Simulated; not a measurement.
# Li16F15, r2SCAN: a self-consistent calculation at fixed positions

Program: an electronic-structure code (development build), plane waves with its own PAW datasets. The cell is a crystal's, with a point defect. It was generated, and needn't be a real material.

## Input

Lengths are in Å, energies in eV and positions fractional. Keys for the starting density, mixing and convergence are left out.

```yaml
crystal:
  lattice:
    - [-3.99817433, 3.99817433, 3.99817433]
    - [3.99817433, -3.99817433, 3.99817433]
    - [3.99817433, 3.99817433, -3.99817433]
  atoms:
    - { symbol: Li, position: [0.0, 0.0, 0.0], spin: 0.1667 }
    - { symbol: Li, position: [0.0, 0.25, 0.75], spin: 0.1667 }
    - { symbol: Li, position: [0.0, 0.5, 0.5] }
    - { symbol: Li, position: [0.0, 0.75, 0.25] }
    - { symbol: Li, position: [0.25, 0.0, 0.75], spin: 0.1667 }
    - { symbol: Li, position: [0.25, 0.25, 0.5] }
    - { symbol: Li, position: [0.25, 0.5, 0.25], spin: 0.1667 }
    - { symbol: Li, position: [0.25, 0.75, 0.0] }
    - { symbol: Li, position: [0.5, 0.0, 0.5] }
    - { symbol: Li, position: [0.5, 0.25, 0.25], spin: 0.1667 }
    - { symbol: Li, position: [0.5, 0.5, 0.0], spin: 0.1667 }
    - { symbol: Li, position: [0.5, 0.75, 0.75] }
    - { symbol: Li, position: [0.75, 0.0, 0.25] }
    - { symbol: Li, position: [0.75, 0.25, 0.0] }
    - { symbol: Li, position: [0.75, 0.5, 0.75] }
    - { symbol: Li, position: [0.75, 0.75, 0.5] }
    - { symbol: F, position: [0.5, 0.5, 0.5] }
    - { symbol: F, position: [0.5, 0.75, 0.25] }
    - { symbol: F, position: [0.5, 0.0, 0.0] }
    - { symbol: F, position: [0.5, 0.25, 0.75] }
    - { symbol: F, position: [0.75, 0.5, 0.25] }
    - { symbol: F, position: [0.75, 0.75, 0.0] }
    - { symbol: F, position: [0.75, 0.0, 0.75] }
    - { symbol: F, position: [0.75, 0.25, 0.5] }
    - { symbol: F, position: [0.0, 0.5, 0.0] }
    - { symbol: F, position: [0.0, 0.75, 0.75] }
    - { symbol: F, position: [0.0, 0.0, 0.5] }
    - { symbol: F, position: [0.0, 0.25, 0.25] }
    - { symbol: F, position: [0.25, 0.5, 0.75] }
    - { symbol: F, position: [0.25, 0.75, 0.5] }
    - { symbol: F, position: [0.25, 0.0, 0.25] }
kpoints:
  mp_grid: { grid: [3, 3, 3], shift: [0.0, 0.0, 0.0] }
magnetization:
  spin_polarized: true
scf:
  occupations: { method: fermi_dirac, width: 0.0219 }
hamiltonian:
  pseudopotentials: { kind: paw }
  xc: r2scan
basis:
  ecutwfc: 500
```

## Result

- Free energy: -15478.9386 eV per cell, -499.3206 eV per atom (its zero depends on the PAW datasets)
- Energy extrapolated to zero smearing: -15478.9386 eV per cell
- Valence electrons: 153
- k-points at the start of the run: 4
- Spin: collinear
- Total spin moment of the cell: about 1.0 μB

Electrons near each atom are the smooth valence density's integral over a sphere (radii in Å: Li 1.40, F 0.96). The spheres may overlap, only waves up to 11 Å⁻¹ are summed, and the values aren't ionic charges. The spin moments are the program's own, from other spheres that don't overlap.

| Atom | Electrons | Spin moment, μB |
|---|---|---|
| Li 1 | 3.53 | 0.02 |
| Li 2 | 3.53 | 0.02 |
| Li 3 | 3.71 | 0.00 |
| Li 4 | 3.71 | 0.00 |
| Li 5 | 3.53 | 0.02 |
| Li 6 | 3.71 | 0.00 |
| Li 7 | 3.53 | 0.02 |
| Li 8 | 3.71 | 0.00 |
| Li 9 | 3.71 | 0.00 |
| Li 10 | 3.53 | 0.02 |
| Li 11 | 3.53 | 0.02 |
| Li 12 | 3.71 | 0.00 |
| Li 13 | 3.71 | 0.00 |
| Li 14 | 3.71 | 0.00 |
| Li 15 | 3.71 | 0.00 |
| Li 16 | 3.71 | 0.00 |
| F 17 | 6.79 | 0.01 |
| F 18 | 6.79 | 0.01 |
| F 19 | 6.79 | 0.01 |
| F 20 | 6.79 | 0.01 |
| F 21 | 6.79 | 0.01 |
| F 22 | 6.79 | 0.00 |
| F 23 | 6.79 | 0.01 |
| F 24 | 6.79 | 0.00 |
| F 25 | 6.79 | 0.01 |
| F 26 | 6.79 | 0.01 |
| F 27 | 6.79 | 0.01 |
| F 28 | 6.79 | 0.01 |
| F 29 | 6.79 | 0.01 |
| F 30 | 6.79 | 0.00 |
| F 31 | 6.79 | 0.01 |

Long-wave Fourier components of the smooth valence density, as its integral over the cell times exp(-iG·r), in electrons:

| h k l | d, Å | Re | Im |
|---|---|---|---|
| 1 0 -1 | 5.654 | 0.00 | 6.50 |
| 1 -1 0 | 5.654 | -6.50 | 0.00 |
| 0 0 1 | 5.654 | -6.50 | 0.00 |
| 0 1 0 | 5.654 | 0.00 | 6.50 |
| 0 1 -1 | 5.654 | 0.00 | 6.50 |
| 1 0 0 | 5.654 | 0.00 | 6.50 |
| 1 1 -1 | 3.998 | 6.05 | 0.00 |
| 1 -1 1 | 3.998 | -6.05 | 0.00 |
| 1 -1 -1 | 3.998 | -6.05 | 0.00 |
| 0 2 -1 | 3.264 | 5.64 | 0.00 |
| 1 0 -2 | 3.264 | 0.00 | 5.64 |
| 1 1 -2 | 3.264 | 5.64 | 0.00 |
| 1 -2 0 | 3.264 | 0.00 | -5.64 |
| 1 -2 1 | 3.264 | 0.00 | -5.64 |

This state isn't known to be the ground state.
